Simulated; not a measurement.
# Dy2F8Fe2, r2SCAN: a self-consistent calculation at fixed positions

Program: an electronic-structure code (development build), plane waves with its own PAW datasets. The cell is a known structure type with other elements put in, at an estimated volume. It was generated, and needn't be a real material.

## Input

Lengths are in Å, energies in eV and positions fractional. Keys for the starting density, mixing and convergence are left out.

```yaml
crystal:
  lattice:
    - [0.0, 5.46044168, 0.0]
    - [5.46044168, 0.0, 0.0]
    - [2.73022084, 2.73022084, -5.16337382]
  atoms:
    - { symbol: Dy, position: [0.25, 0.25, 0.5] }
    - { symbol: Dy, position: [0.75, 0.75, 0.5] }
    - { symbol: F, position: [0.7878, 0.2878, 0.754] }
    - { symbol: F, position: [0.2878, 0.4582, 0.754] }
    - { symbol: F, position: [0.4582, 0.9582, 0.754] }
    - { symbol: F, position: [0.9582, 0.7878, 0.754] }
    - { symbol: F, position: [0.7122, 0.5418, 0.246] }
    - { symbol: F, position: [0.2122, 0.7122, 0.246] }
    - { symbol: F, position: [0.0418, 0.2122, 0.246] }
    - { symbol: F, position: [0.5418, 0.0418, 0.246] }
    - { symbol: Fe, position: [0.5, 0.0, 0.0] }
    - { symbol: Fe, position: [0.0, 0.5, 0.0] }
kpoints:
  mp_grid: { grid: [4, 4, 4], shift: [0.0, 0.0, 0.0] }
magnetization:
  spin_polarized: false
scf:
  occupations: { method: fermi_dirac }
  lower_state_search: standard
hamiltonian:
  pseudopotentials: { kind: paw }
  xc: r2scan
basis:
  ecutwfc: 500
```

## Result

- Free energy: -36686.6274 eV per cell, -3057.2190 eV per atom (its zero depends on the PAW datasets)
- Energy extrapolated to zero smearing: -36686.1616 eV per cell
- Valence electrons: 128
- k-points at the start of the run: 36 (the crystal's symmetry wasn't imposed)
- Spin: not polarised

Electrons near each atom are the smooth valence density's integral over a sphere (radii in Å: Dy 1.40, F 0.96, Fe 1.40). The spheres may overlap, only waves up to 11 Å⁻¹ are summed, and the values aren't ionic charges.

| Atom | Electrons |
|---|---|
| Dy 1 | 17.78 |
| Dy 2 | 17.78 |
| F 3 | 6.81 |
| F 4 | 6.81 |
| F 5 | 6.81 |
| F 6 | 6.81 |
| F 7 | 6.81 |
| F 8 | 6.81 |
| F 9 | 6.81 |
| F 10 | 6.81 |
| Fe 11 | 17.10 |
| Fe 12 | 17.10 |

Long-wave Fourier components of the smooth valence density, as its integral over the cell times exp(-iG·r), in electrons:

| h k l | d, Å | Re | Im |
|---|---|---|---|
| 0 0 1 | 5.163 | -3.68 | 0.00 |
| 1 1 1 | 3.861 | -9.00 | 0.02 |
| 1 -1 0 | 3.861 | -9.00 | 0.00 |
| 1 1 0 | 3.092 | -49.5 | -0.02 |
| 1 1 2 | 3.092 | -49.5 | -0.02 |
| 1 -1 1 | 3.092 | -49.5 | 0.00 |
| 1 -1 -1 | 3.092 | -49.5 | 0.00 |
| 0 2 1 | 2.730 | 25.4 | 0.02 |
| 2 0 1 | 2.730 | 25.4 | 0.02 |
| 0 0 2 | 2.582 | 3.43 | 0.00 |
| 0 2 0 | 2.414 | -1.97 | -0.02 |
| 0 2 2 | 2.414 | -1.97 | -0.02 |
| 2 0 0 | 2.414 | -1.97 | -0.02 |
| 2 0 2 | 2.414 | -1.97 | -0.02 |

This state isn't known to be the ground state.
